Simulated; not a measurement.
# HfSnNi2, r2SCAN: a self-consistent calculation at fixed positions

Program: an electronic-structure code (development build), plane waves with its own PAW datasets. The cell is a crystal's, with a point defect. It was generated, and needn't be a real material.

## Input

Lengths are in Å, energies in eV and positions fractional. Keys for the starting density, mixing and convergence are left out.

```yaml
crystal:
  lattice:
    - [0.031248, 3.233686, 3.297866]
    - [3.209754, 0.051473, 3.277642]
    - [3.178066, 3.181773, 0.083161]
  atoms:
    - { symbol: Hf, position: [0.452704, 0.497398, 0.554207] }
    - { symbol: Sn, position: [0.343935, 0.231941, 0.269815] }
    - { symbol: Ni, position: [0.771237, 0.723342, 0.782088] }
    - { symbol: Ni, position: [0.048748, 0.95757, 0.989282] }
kpoints:
  mp_grid: { grid: [5, 5, 5], shift: [0.5, 0.0, 0.0] }
magnetization:
  spin_polarized: false
scf:
  occupations: { method: fermi_dirac }
  lower_state_search: "off"
hamiltonian:
  pseudopotentials: { kind: paw }
  xc: r2scan
basis:
  ecutwfc: 500
```

## Result

- Free energy: -33461.5488 eV per cell, -8365.3872 eV per atom (its zero depends on the PAW datasets)
- Energy extrapolated to zero smearing: -33461.5121 eV per cell
- Valence electrons: 76
- k-points at the start of the run: 63
- Spin: not polarised

Electrons near each atom are the smooth valence density's integral over a sphere (radii in Å: Hf 1.40, Sn 1.40, Ni 1.38). The spheres may overlap, only waves up to 11 Å⁻¹ are summed, and the values aren't ionic charges.

| Atom | Electrons |
|---|---|
| Hf 1 | 24.16 |
| Sn 2 | 12.66 |
| Ni 3 | 17.60 |
| Ni 4 | 17.57 |

Long-wave Fourier components of the smooth valence density, as the integral over the cell of the density times exp(-iG·r), in electrons:

| h k l | d, Å | Re | Im |
|---|---|---|---|
| 1 1 1 | 3.760 | -1.82 | -5.88 |
| 1 0 0 | 3.712 | -7.86 | -3.49 |
| 0 1 0 | 3.681 | -6.60 | 8.81 |
| 0 0 1 | 3.633 | -1.72 | 12.7 |
| 1 1 0 | 3.244 | 9.61 | 8.65 |
| 1 0 1 | 3.181 | 11.9 | 6.19 |
| 0 1 1 | 3.178 | 7.71 | -0.58 |
| 2 1 1 | 2.309 | 38.3 | -8.73 |
| 1 2 1 | 2.293 | 42.2 | 0.35 |
| 1 -1 0 | 2.249 | 38.4 | -9.74 |
| 1 0 -1 | 2.248 | 38.6 | 2.04 |
| 1 1 2 | 2.247 | 39.4 | -11.9 |
| 0 1 -1 | 2.236 | 40.5 | 12.6 |
| 2 2 1 | 1.978 | -4.24 | 4.40 |

This state isn't known to be the ground state. Spin polarisation was switched off, and a magnetic state may lie much lower.
